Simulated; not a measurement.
# Y2Li2F8, a composed functional: a self-consistent calculation at fixed positions

Program: an electronic-structure code (development build), plane waves with its own PAW datasets. The cell matches entry 1531438 of the Crystallography Open Database, at 1.017 times its volume per atom.

## Input

Lengths are in Å, energies in eV and positions fractional. Keys for the starting density, mixing and convergence are left out.

```yaml
crystal:
  lattice:
    - [-2.7565062, 5.23868233, 2.39396126]
    - [2.31411427, -5.23868233, 2.39396126]
    - [2.7565062, 5.23868233, -2.39396126]
  atoms:
    - { symbol: "Y", position: [0.879, 0.25, 0.129] }
    - { symbol: "Y", position: [0.121, 0.75, 0.871] }
    - { symbol: Li, position: [0.362, 0.25, 0.612] }
    - { symbol: Li, position: [0.638, 0.75, 0.388] }
    - { symbol: F, position: [0.4322, 0.073, 0.2332] }
    - { symbol: F, position: [0.1602, 0.427, 0.8592] }
    - { symbol: F, position: [0.5678, 0.927, 0.7668] }
    - { symbol: F, position: [0.8398, 0.573, 0.1408] }
    - { symbol: F, position: [0.7877, 0.186, 0.4617] }
    - { symbol: F, position: [0.2757, 0.314, 0.1017] }
    - { symbol: F, position: [0.2123, 0.814, 0.5383] }
    - { symbol: F, position: [0.7243, 0.686, 0.8983] }
kpoints:
  mp_grid: { grid: [4, 5, 4], shift: [0.0, 0.0, 0.0] }
magnetization:
  spin_polarized: false
scf:
  occupations: { method: tetrahedron }
  lower_state_search: "off"
hamiltonian:
  pseudopotentials: { kind: paw }
  xc: { exchange: r2scan, correlation: pbe }
basis:
  ecutwfc: 500
```

## Result

- Free energy: -14630.6541 eV per cell, -1219.2212 eV per atom (its zero depends on the PAW datasets)
- Valence electrons: 84
- k-points at the start of the run: 42
- Spin: not polarised

Electrons near each atom are the smooth valence density's integral over a sphere (radii in Å: Y 1.40, Li 1.40, F 0.96). The spheres may overlap, only waves up to 11 Å⁻¹ are summed, and the values aren't ionic charges.

| Atom | Electrons |
|---|---|
| Y 1 | 9.20 |
| Y 2 | 9.20 |
| Li 3 | 4.02 |
| Li 4 | 4.02 |
| F 5 | 6.85 |
| F 6 | 6.85 |
| F 7 | 6.85 |
| F 8 | 6.85 |
| F 9 | 6.84 |
| F 10 | 6.84 |
| F 11 | 6.84 |
| F 12 | 6.84 |

Long-wave Fourier components of the smooth valence density, as the integral over the cell of the density times exp(-iG·r), in electrons:

| h k l | d, Å | Re | Im |
|---|---|---|---|
| 1 -1 1 | 5.239 | 2.34 | 0.00 |
| 1 -1 0 | 4.548 | -14.2 | 0.00 |
| 0 0 1 | 4.548 | 14.2 | 0.00 |
| 0 1 -1 | 4.355 | 3.76 | 0.00 |
| 1 0 0 | 4.355 | 3.76 | 0.00 |
| 2 -1 0 | 2.992 | -10.3 | 0.00 |
| 0 1 -2 | 2.992 | 10.3 | 0.00 |
| 2 -2 1 | 2.872 | 4.91 | 0.00 |
| 1 -1 2 | 2.872 | -4.91 | 0.00 |
| 1 -2 2 | 2.822 | 8.21 | 0.00 |
| 2 -1 1 | 2.822 | 8.21 | 0.00 |
| 1 -2 1 | 2.807 | -10.9 | 0.00 |
| 1 0 1 | 2.807 | 10.9 | 0.00 |
| 2 -2 2 | 2.619 | 10.4 | 0.00 |

This state isn't known to be the ground state.
